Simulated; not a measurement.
# Pb2Ni3S2, r2SCAN: a self-consistent calculation at fixed positions

Program: an electronic-structure code (development build), plane waves with its own PAW datasets. The cell is strained, with displaced atoms. It was generated, and needn't be a real material.

## Input

Lengths are in Å, energies in eV and positions fractional. Keys for the starting density, mixing and convergence are left out.

```yaml
crystal:
  lattice:
    - [2.727321, -1.540226, -4.503132]
    - [0.036356, 3.134793, -4.500078]
    - [2.74317, 1.591356, 4.49476]
  atoms:
    - { symbol: Pb, position: [0.056805, 0.038447, 0.044879] }
    - { symbol: Pb, position: [0.524501, 0.473846, 0.481154] }
    - { symbol: Ni, position: [0.45827, 0.004188, 0.486667] }
    - { symbol: Ni, position: [0.964966, 0.565198, 0.570863] }
    - { symbol: Ni, position: [0.965048, 0.012543, 0.465918] }
    - { symbol: S, position: [0.32703, 0.236276, 0.821435] }
    - { symbol: S, position: [0.693131, 0.709811, 0.099866] }
kpoints:
  mp_grid: { grid: [4, 4, 4], shift: [0.0, 0.0, 0.5] }
magnetization:
  spin_polarized: true
scf:
  occupations: { method: fermi_dirac, width: 0.0256 }
hamiltonian:
  pseudopotentials: { kind: paw }
  xc: r2scan
basis:
  ecutwfc: 500
```

## Result

- Free energy: -43189.3292 eV per cell, -6169.9042 eV per atom (its zero depends on the PAW datasets)
- Energy extrapolated to zero smearing: -43189.3245 eV per cell
- Valence electrons: 94
- k-points at the start of the run: 32
- Spin: collinear, with every site's spin moment under 0.01 μB

Electrons near each atom are the smooth valence density's integral over a sphere (radii in Å: Pb 1.40, Ni 1.38, S 1.32). The spheres may overlap, only waves up to 11 Å⁻¹ are summed, and the values aren't ionic charges.

| Atom | Electrons |
|---|---|
| Pb 1 | 12.14 |
| Pb 2 | 12.17 |
| Ni 3 | 18.49 |
| Ni 4 | 17.79 |
| Ni 5 | 17.89 |
| S 6 | 5.84 |
| S 7 | 5.38 |

Long-wave Fourier components of the smooth valence density, as its integral over the cell times exp(-iG·r), in electrons:

| h k l | d, Å | Re | Im |
|---|---|---|---|
| 1 1 -1 | 4.499 | 13.1 | 5.70 |
| 0 0 1 | 4.491 | -40.5 | -0.61 |
| 0 1 0 | 4.439 | 16.1 | 0.42 |
| 1 0 0 | 4.433 | 11.6 | 1.01 |
| 1 1 0 | 3.899 | -3.91 | -4.41 |
| 1 0 -1 | 3.856 | -0.54 | -7.75 |
| 0 1 -1 | 3.847 | -1.74 | 7.85 |
| 1 1 -2 | 2.751 | 5.50 | -16.0 |
| 2 1 -1 | 2.742 | 2.73 | -8.06 |
| 1 2 -1 | 2.742 | 3.99 | 2.54 |
| 0 1 1 | 2.741 | -2.21 | -12.5 |
| 1 0 1 | 2.735 | 1.77 | -2.03 |
| 1 -1 0 | 2.697 | 6.26 | -11.3 |
| 2 2 -1 | 2.352 | -37.7 | -10.0 |

This state isn't known to be the ground state.
